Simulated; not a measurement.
# Mg4Na4As4, r2SCAN: a self-consistent calculation at fixed positions

Program: an electronic-structure code (development build), plane waves with its own PAW datasets. The cell is strained, with displaced atoms. It was generated, and needn't be a real material.

## Input

Lengths are in Å, energies in eV and positions fractional. Keys for the starting density, mixing and convergence are left out.

```yaml
crystal:
  lattice:
    - [9.06141, -0.003845, -0.024518]
    - [-0.001923, 4.610849, 0.030422]
    - [-0.019788, 0.049106, 7.067915]
  atoms:
    - { symbol: Mg, position: [0.99707, 0.996901, 0.988795] }
    - { symbol: Mg, position: [0.495118, 0.997432, 0.992489] }
    - { symbol: Mg, position: [0.251596, 0.485027, 0.99786] }
    - { symbol: Mg, position: [0.750763, 0.507395, 0.996606] }
    - { symbol: Na, position: [0.246934, 0.996467, 0.662883] }
    - { symbol: Na, position: [0.751586, 0.002837, 0.654586] }
    - { symbol: Na, position: [0.0038, 0.47303, 0.340621] }
    - { symbol: Na, position: [0.499328, 0.499856, 0.344355] }
    - { symbol: As, position: [0.245636, 0.001553, 0.223304] }
    - { symbol: As, position: [0.750675, 0.007335, 0.217975] }
    - { symbol: As, position: [0.994927, 0.488283, 0.77978] }
    - { symbol: As, position: [0.50219, 0.495878, 0.778528] }
kpoints:
  mp_grid: { grid: [2, 4, 3], shift: [0.0, 0.0, 0.5] }
magnetization:
  spin_polarized: false
scf:
  occupations: { method: fermi_dirac }
  lower_state_search: "off"
hamiltonian:
  pseudopotentials: { kind: paw }
  xc: r2scan
basis:
  ecutwfc: 500
```

## Result

- Free energy: -33127.3035 eV per cell, -2760.6086 eV per atom (its zero depends on the PAW datasets)
- Energy extrapolated to zero smearing: -33127.3035 eV per cell
- Valence electrons: 136
- k-points at the start of the run: 14
- Spin: not polarised

Electrons near each atom are the smooth valence density's integral over a sphere (radii in Å: Mg 1.40, Na 1.40, As 1.40). The spheres may overlap, only waves up to 11 Å⁻¹ are summed, and the values aren't ionic charges.

| Atom | Electrons |
|---|---|
| Mg 1 | 8.92 |
| Mg 2 | 8.90 |
| Mg 3 | 8.90 |
| Mg 4 | 8.93 |
| Na 5 | 8.19 |
| Na 6 | 8.19 |
| Na 7 | 8.19 |
| Na 8 | 8.18 |
| As 9 | 14.07 |
| As 10 | 14.08 |
| As 11 | 14.12 |
| As 12 | 14.11 |

Long-wave Fourier components of the smooth valence density, as the integral over the cell of the density times exp(-iG·r), in electrons:

| h k l | d, Å | Re | Im |
|---|---|---|---|
| 1 0 0 | 9.061 | 0.65 | 0.32 |
| 0 0 1 | 7.067 | 28.6 | 1.43 |
| 1 0 -1 | 5.588 | 0.85 | 0.37 |
| 1 0 1 | 5.558 | -0.54 | 0.07 |
| 0 1 0 | 4.611 | 0.16 | -3.33 |
| 2 0 0 | 4.531 | -0.02 | 0.50 |
| 1 -1 0 | 4.111 | 1.16 | 1.32 |
| 1 1 0 | 4.108 | 0.39 | -2.26 |
| 0 1 1 | 3.886 | -0.48 | -21.3 |
| 0 1 -1 | 3.838 | 0.68 | 21.5 |
| 2 0 -1 | 3.824 | 0.94 | -21.2 |
| 2 0 1 | 3.805 | -1.30 | 23.5 |
| 1 -1 -1 | 3.576 | -0.51 | -0.99 |
| 1 1 1 | 3.566 | -1.04 | 0.23 |

This state isn't known to be the ground state.
